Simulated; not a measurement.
# Au8In4Rb2, PBE: a self-consistent calculation at fixed positions

Program: an electronic-structure code (development build), plane waves with its own PAW datasets. The cell matches entry 4110909 of the Crystallography Open Database, at 0.987 times its volume per atom.

## Input

Lengths are in Å, energies in eV and positions fractional. Keys for the starting density, mixing and convergence are left out.

```yaml
crystal:
  lattice:
    - [-4.398598, 4.398598, 4.119146]
    - [4.398598, -4.398598, 4.119146]
    - [4.398598, 4.398598, -4.119146]
  atoms:
    - { symbol: Au, position: [0.98644, 0.48644, 0.80394] }
    - { symbol: Au, position: [0.48644, 0.6825, 0.5] }
    - { symbol: Au, position: [0.6825, 0.1825, 0.19606] }
    - { symbol: Au, position: [0.1825, 0.98644, 0.5] }
    - { symbol: Au, position: [0.51356, 0.3175, 0.5] }
    - { symbol: Au, position: [0.01356, 0.51356, 0.19606] }
    - { symbol: Au, position: [0.8175, 0.01356, 0.5] }
    - { symbol: Au, position: [0.3175, 0.8175, 0.80394] }
    - { symbol: In, position: [0.641, 0.141, 0.782] }
    - { symbol: In, position: [0.141, 0.359, 0.5] }
    - { symbol: In, position: [0.359, 0.859, 0.218] }
    - { symbol: In, position: [0.859, 0.641, 0.5] }
    - { symbol: Rb, position: [0.25, 0.25, 0.0] }
    - { symbol: Rb, position: [0.75, 0.75, 0.0] }
kpoints:
  mp_grid: { grid: [3, 3, 3], shift: [0.5, 0.5, 0.5] }
magnetization:
  spin_polarized: false
scf:
  occupations: { method: fermi_dirac }
  lower_state_search: "off"
hamiltonian:
  pseudopotentials: { kind: paw }
  xc: pbe
basis:
  ecutwfc: 420
```

## Result

- Free energy: -134123.8384 eV per cell, -9580.2742 eV per atom (its zero depends on the PAW datasets)
- Energy extrapolated to zero smearing: -134123.7240 eV per cell
- Valence electrons: 222
- k-points at the start of the run: 6
- Spin: not polarised

Electrons near each atom are the smooth valence density's integral over a sphere (radii in Å: Au 1.40, In 1.40, Rb 1.40). The spheres may overlap, only waves up to 11 Å⁻¹ are summed, and the values aren't ionic charges.

| Atom | Electrons |
|---|---|
| Au 1 | 17.90 |
| Au 2 | 17.90 |
| Au 3 | 17.90 |
| Au 4 | 17.90 |
| Au 5 | 17.90 |
| Au 6 | 17.90 |
| Au 7 | 17.90 |
| Au 8 | 17.90 |
| In 9 | 11.51 |
| In 10 | 11.51 |
| In 11 | 11.51 |
| In 12 | 11.51 |
| Rb 13 | 7.50 |
| Rb 14 | 7.50 |

Long-wave Fourier components of the smooth valence density, as its integral over the cell times exp(-iG·r), in electrons:

| h k l | d, Å | Re | Im |
|---|---|---|---|
| 0 0 1 | 6.221 | -48.5 | 0.00 |
| 1 -1 0 | 6.221 | -48.5 | 0.00 |
| 1 -1 1 | 4.399 | -35.9 | 0.00 |
| 1 -1 -1 | 4.399 | -35.9 | 0.00 |
| 1 1 -1 | 4.119 | -30.7 | 0.00 |
| 0 1 1 | 3.550 | -15.5 | 0.00 |
| 0 1 -2 | 3.550 | 15.5 | 0.00 |
| 1 0 1 | 3.550 | 15.5 | 0.00 |
| 1 0 -2 | 3.550 | -15.5 | 0.00 |
| 1 -2 0 | 3.550 | 15.5 | 0.00 |
| 1 -2 1 | 3.550 | -15.5 | 0.00 |
| 2 -1 0 | 3.550 | -15.5 | 0.00 |
| 2 -1 -1 | 3.550 | 15.5 | 0.00 |
| 0 2 -1 | 3.434 | -6.32 | 0.00 |

This state isn't known to be the ground state.
